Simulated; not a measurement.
# Mn2Sn2O6, r2SCAN with spin-orbit coupling: a self-consistent calculation at fixed positions

Program: an electronic-structure code (development build), plane waves with its own PAW datasets. The cell is strained, with displaced atoms. It was generated, and needn't be a real material.

## Input

Lengths are in Å, energies in eV and positions fractional. Keys for the starting density, mixing and convergence are left out.

```yaml
crystal:
  lattice:
    - [-0.002403, -3.051153, 4.452351]
    - [2.533779, -1.727624, -4.457837]
    - [3.273861, 1.726798, 4.45415]
  atoms:
    - { symbol: Mn, position: [0.637457, 0.362734, 0.079755] }
    - { symbol: Mn, position: [0.364258, 0.638538, 0.916476] }
    - { symbol: Sn, position: [0.842572, 0.153645, 0.462832] }
    - { symbol: Sn, position: [0.164016, 0.830519, 0.528375] }
    - { symbol: O, position: [0.050263, 0.566742, 0.749289] }
    - { symbol: O, position: [0.453187, 0.234577, 0.743242] }
    - { symbol: O, position: [0.758375, 0.9517, 0.749133] }
    - { symbol: O, position: [0.956773, 0.448011, 0.241916] }
    - { symbol: O, position: [0.551184, 0.760739, 0.250058] }
    - { symbol: O, position: [0.231771, 0.042531, 0.245965] }
kpoints:
  mp_grid: { grid: [4, 4, 4], shift: [0.5, 0.0, 0.5] }
magnetization:
  noncollinear: true
  spin_orbit: true
scf:
  occupations: { method: fermi_dirac }
hamiltonian:
  pseudopotentials: { kind: paw_fr }
  xc: r2scan
basis:
  ecutwfc: 500
```

## Result

- Free energy: -23269.5797 eV per cell, -2326.9580 eV per atom (its zero depends on the PAW datasets)
- Energy extrapolated to zero smearing: -23269.3868 eV per cell
- Valence electrons: 94
- k-points at the start of the run: 32
- Spin: spinor wavefunctions, with every site's spin moment under 0.01 μB

Electrons near each atom are the smooth valence density's integral over a sphere (radii in Å: Mn 1.40, Sn 1.40, O 0.95). The spheres may overlap, only waves up to 11 Å⁻¹ are summed, and the values aren't ionic charges.

| Atom | Electrons |
|---|---|
| Mn 1 | 14.23 |
| Mn 2 | 14.24 |
| Sn 3 | 12.45 |
| Sn 4 | 12.51 |
| O 5 | 5.71 |
| O 6 | 5.70 |
| O 7 | 5.67 |
| O 8 | 5.69 |
| O 9 | 5.73 |
| O 10 | 5.67 |

Long-wave Fourier components of the smooth valence density, as the integral over the cell of the density times exp(-iG·r), in electrons:

| h k l | d, Å | Re | Im |
|---|---|---|---|
| 0 0 1 | 4.886 | 1.10 | -0.31 |
| 0 1 0 | 4.469 | -3.88 | 1.26 |
| 1 -1 1 | 4.455 | -1.59 | -1.02 |
| 1 0 0 | 4.454 | -4.19 | -0.20 |
| 1 -1 0 | 3.947 | -16.3 | 0.33 |
| 1 0 1 | 3.944 | -15.1 | -0.51 |
| 0 1 -1 | 3.944 | -14.8 | -0.27 |
| 0 1 1 | 2.891 | -26.7 | -0.68 |
| 1 0 -1 | 2.883 | -25.8 | 1.18 |
| 1 -1 2 | 2.882 | -27.4 | 0.28 |
| 1 -2 1 | 2.705 | 22.6 | -1.45 |
| 1 1 0 | 2.704 | 22.7 | 0.61 |
| 2 -1 1 | 2.699 | 21.2 | -0.95 |
| 1 -1 -1 | 2.486 | 8.67 | -0.03 |

A later search on this cell and these settings reached a lower state, so the state above isn't the ground state.
